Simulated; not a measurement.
# Ge2W, a composed functional: a self-consistent calculation at fixed positions

Program: an electronic-structure code (development build), plane waves with its own PAW datasets. The cell matches entry 1533014 of the Crystallography Open Database, at 0.981 times its volume per atom.

## Input

Lengths are in Å, energies in eV and positions fractional. Keys for the starting density, mixing and convergence are left out.

```yaml
crystal:
  lattice:
    - [0.0, 3.299054, 0.0]
    - [3.299054, 0.0, 0.0]
    - [1.649527, 1.649527, -4.070158]
  atoms:
    - { symbol: Ge, position: [0.3333, 0.3333, 0.3334] }
    - { symbol: Ge, position: [0.6667, 0.6667, 0.6666] }
    - { symbol: W, position: [0.0, 0.0, 0.0] }
kpoints:
  mp_grid: { grid: [6, 6, 5], shift: [0.5, 0.5, 0.5] }
magnetization:
  spin_polarized: false
scf:
  occupations: { method: fermi_dirac }
  lower_state_search: "off"
hamiltonian:
  pseudopotentials: { kind: paw }
  xc: { exchange: { pbe: 0.45, slater: 0.55 }, correlation: vwn5 }
basis:
  ecutwfc: 420
```

## Result

- Free energy: -18819.0741 eV per cell, -6273.0247 eV per atom (its zero depends on the PAW datasets)
- Energy extrapolated to zero smearing: -18819.0589 eV per cell
- Valence electrons: 42
- k-points at the start of the run: 54
- Spin: not polarised

Electrons near each atom are the smooth valence density's integral over a sphere (radii in Å: Ge 1.40, W 1.40). The spheres may overlap, only waves up to 11 Å⁻¹ are summed, and the values aren't ionic charges.

| Atom | Electrons |
|---|---|
| Ge 1 | 13.40 |
| Ge 2 | 13.40 |
| W 3 | 12.60 |

Long-wave Fourier components of the smooth valence density, as its integral over the cell times exp(-iG·r), in electrons:

| h k l | d, Å | Re | Im |
|---|---|---|---|
| 0 0 1 | 4.070 | -1.49 | 0.00 |
| 0 1 0 | 3.058 | -2.24 | 0.00 |
| 0 1 1 | 3.058 | -2.24 | 0.00 |
| 1 0 0 | 3.058 | -2.24 | 0.00 |
| 1 0 1 | 3.058 | -2.24 | 0.00 |
| 1 1 1 | 2.333 | 21.6 | 0.00 |
| 1 -1 0 | 2.333 | 21.6 | 0.00 |
| 0 1 2 | 2.096 | 19.4 | 0.00 |
| 0 1 -1 | 2.096 | 19.4 | 0.00 |
| 1 0 2 | 2.096 | 19.4 | 0.00 |
| 1 0 -1 | 2.096 | 19.4 | 0.00 |
| 0 0 2 | 2.035 | -3.52 | 0.00 |
| 1 1 0 | 2.024 | -3.41 | 0.00 |
| 1 1 2 | 2.024 | -3.41 | 0.00 |

This state isn't known to be the ground state.
